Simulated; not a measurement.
# Bi2Cl4Cu2S2, r2SCAN: a self-consistent calculation at fixed positions

Program: an electronic-structure code (development build), plane waves with its own PAW datasets. The cell is strained, with displaced atoms. It was generated, and needn't be a real material.

## Input

Lengths are in Å, energies in eV and positions fractional. Keys for the starting density, mixing and convergence are left out.

```yaml
crystal:
  lattice:
    - [4.047339, -0.063426, -0.007013]
    - [2.125831, -6.409278, 0.055688]
    - [0.015191, 0.079602, -8.556441]
  atoms:
    - { symbol: Bi, position: [0.306614, 0.380299, 0.739662] }
    - { symbol: Bi, position: [0.693464, 0.60999, 0.244021] }
    - { symbol: Cl, position: [0.32223, 0.318102, 0.42551] }
    - { symbol: Cl, position: [0.664398, 0.690906, 0.953096] }
    - { symbol: Cl, position: [0.680705, 0.684063, 0.571944] }
    - { symbol: Cl, position: [0.334879, 0.291497, 0.066899] }
    - { symbol: Cu, position: [0.01439, 0.984169, 0.481339] }
    - { symbol: Cu, position: [0.001649, 0.039081, 0.991605] }
    - { symbol: S, position: [0.940502, 0.130156, 0.749757] }
    - { symbol: S, position: [0.048223, 0.877092, 0.244967] }
kpoints:
  mp_grid: { grid: [5, 3, 2], shift: [0.0, 0.0, 0.0] }
magnetization:
  spin_polarized: true
scf:
  occupations: { method: gaussian, width: 0.1399 }
hamiltonian:
  pseudopotentials: { kind: paw }
  xc: r2scan
total_charge: -1
basis:
  ecutwfc: 500
```

## Result

- Free energy: -44227.9031 eV per cell, -4422.7903 eV per atom (its zero depends on the PAW datasets)
- Energy extrapolated to zero smearing: -44227.8910 eV per cell
- Valence electrons: 109
- k-points at the start of the run: 16
- Spin: collinear, with every site's spin moment under 0.01 μB

Electrons near each atom are the smooth valence density's integral over a sphere (radii in Å: Bi 1.40, Cl 1.28, Cu 1.40, S 1.32). The spheres may overlap, only waves up to 11 Å⁻¹ are summed, and the values aren't ionic charges.

| Atom | Electrons |
|---|---|
| Bi 1 | 12.76 |
| Bi 2 | 12.74 |
| Cl 3 | 6.26 |
| Cl 4 | 6.29 |
| Cl 5 | 6.26 |
| Cl 6 | 6.26 |
| Cu 7 | 18.47 |
| Cu 8 | 18.50 |
| S 9 | 5.54 |
| S 10 | 5.53 |

Long-wave Fourier components of the smooth valence density, as its integral over the cell times exp(-iG·r), in electrons:

| h k l | d, Å | Re | Im |
|---|---|---|---|
| 0 0 1 | 8.555 | 0.38 | -2.04 |
| 0 1 0 | 6.374 | 14.4 | -3.43 |
| 0 1 -1 | 5.158 | -13.1 | -4.24 |
| 0 1 1 | 5.066 | 14.6 | -5.72 |
| 0 0 2 | 4.278 | 17.1 | 2.36 |
| 1 1 0 | 3.892 | 19.0 | -4.29 |
| 1 0 0 | 3.821 | 23.3 | -1.33 |
| 0 1 -2 | 3.583 | 34.2 | -7.47 |
| 1 1 -1 | 3.545 | 8.28 | -4.34 |
| 1 1 1 | 3.540 | -9.25 | -6.44 |
| 0 1 2 | 3.522 | 35.5 | 5.27 |
| 1 0 1 | 3.501 | 8.26 | 1.38 |
| 1 0 -1 | 3.477 | -9.11 | 2.90 |
| 0 2 0 | 3.187 | 18.6 | -4.57 |

This state isn't known to be the ground state.
